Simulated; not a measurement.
# Si4O2N4, Hartree-Fock: a self-consistent calculation at fixed positions

Program: an electronic-structure code (development build), plane waves with its own PAW datasets. The cell matches entry 1001780 of the Crystallography Open Database, at 1.037 times its volume per atom.

## Input

Lengths are in Å, energies in eV and positions fractional. Keys for the starting density, mixing and convergence are left out.

```yaml
crystal:
  lattice:
    - [4.488105, 2.7797, 0.0]
    - [4.488105, -2.7797, 0.0]
    - [0.0, 0.0, -4.907615]
  atoms:
    - { symbol: Si, position: [0.3338, 0.0278, 0.731] }
    - { symbol: Si, position: [0.6662, 0.9722, 0.231] }
    - { symbol: Si, position: [0.9722, 0.6662, 0.731] }
    - { symbol: Si, position: [0.0278, 0.3338, 0.231] }
    - { symbol: O, position: [0.2125, 0.7875, 0.77] }
    - { symbol: O, position: [0.7875, 0.2125, 0.27] }
    - { symbol: "N", position: [0.3441, 0.0913, 0.376] }
    - { symbol: "N", position: [0.6559, 0.9087, 0.876] }
    - { symbol: "N", position: [0.9087, 0.6559, 0.376] }
    - { symbol: "N", position: [0.0913, 0.3441, 0.876] }
kpoints:
  mp_grid: { grid: [2, 2, 2], shift: [0, 0, 0] }
magnetization:
  spin_polarized: false
scf:
  occupations: { method: gaussian, width: 0.1179 }
hamiltonian:
  pseudopotentials: { kind: paw }
  xc: hf
basis:
  ecutwfc: 420
```

## Result

The hybrid ran on the mesh above. Its free energy and density were then corrected to a 4×4×4 mesh, by adding the change that a PBE run showed between the two meshes.

- Free energy: -5137.3776 eV per cell, -513.7378 eV per atom (its zero depends on the PAW datasets)
- Valence electrons: 48
- k-points at the start of the run: 6
- Spin: not polarised

Electrons near each atom are the smooth valence density's integral over a sphere (radii in Å: Si 1.40, O 0.95, N 1.02). The spheres may overlap, only waves up to 11 Å⁻¹ are summed, and the values aren't ionic charges.

| Atom | Electrons |
|---|---|
| Si 1 | 5.83 |
| Si 2 | 5.83 |
| Si 3 | 5.83 |
| Si 4 | 5.83 |
| O 5 | 6.03 |
| O 6 | 6.03 |
| N 7 | 5.45 |
| N 8 | 5.45 |
| N 9 | 5.45 |
| N 10 | 5.45 |

Long-wave Fourier components of the smooth valence density, as its integral over the cell times exp(-iG·r), in electrons:

| h k l | d, Å | Re | Im |
|---|---|---|---|
| 0 1 0 | 4.726 | 7.02 | 0.00 |
| 1 0 0 | 4.726 | 7.02 | 0.00 |
| 1 1 0 | 4.488 | -10.2 | 0.00 |
| 0 1 1 | 3.404 | -9.47 | -0.65 |
| 0 1 -1 | 3.404 | 9.47 | -0.65 |
| 1 0 1 | 3.404 | 9.47 | 0.65 |
| 1 0 -1 | 3.404 | -9.47 | 0.65 |
| 1 -1 0 | 2.780 | -9.00 | 0.00 |
| 1 2 0 | 2.635 | -4.36 | 0.00 |
| 2 1 0 | 2.635 | -4.36 | 0.00 |
| 0 0 2 | 2.454 | -9.21 | 13.9 |
| 1 -1 1 | 2.419 | -3.36 | 8.35 |
| 1 -1 -1 | 2.419 | 3.36 | 8.35 |
| 0 2 0 | 2.363 | -6.34 | 0.00 |

This state isn't known to be the ground state.
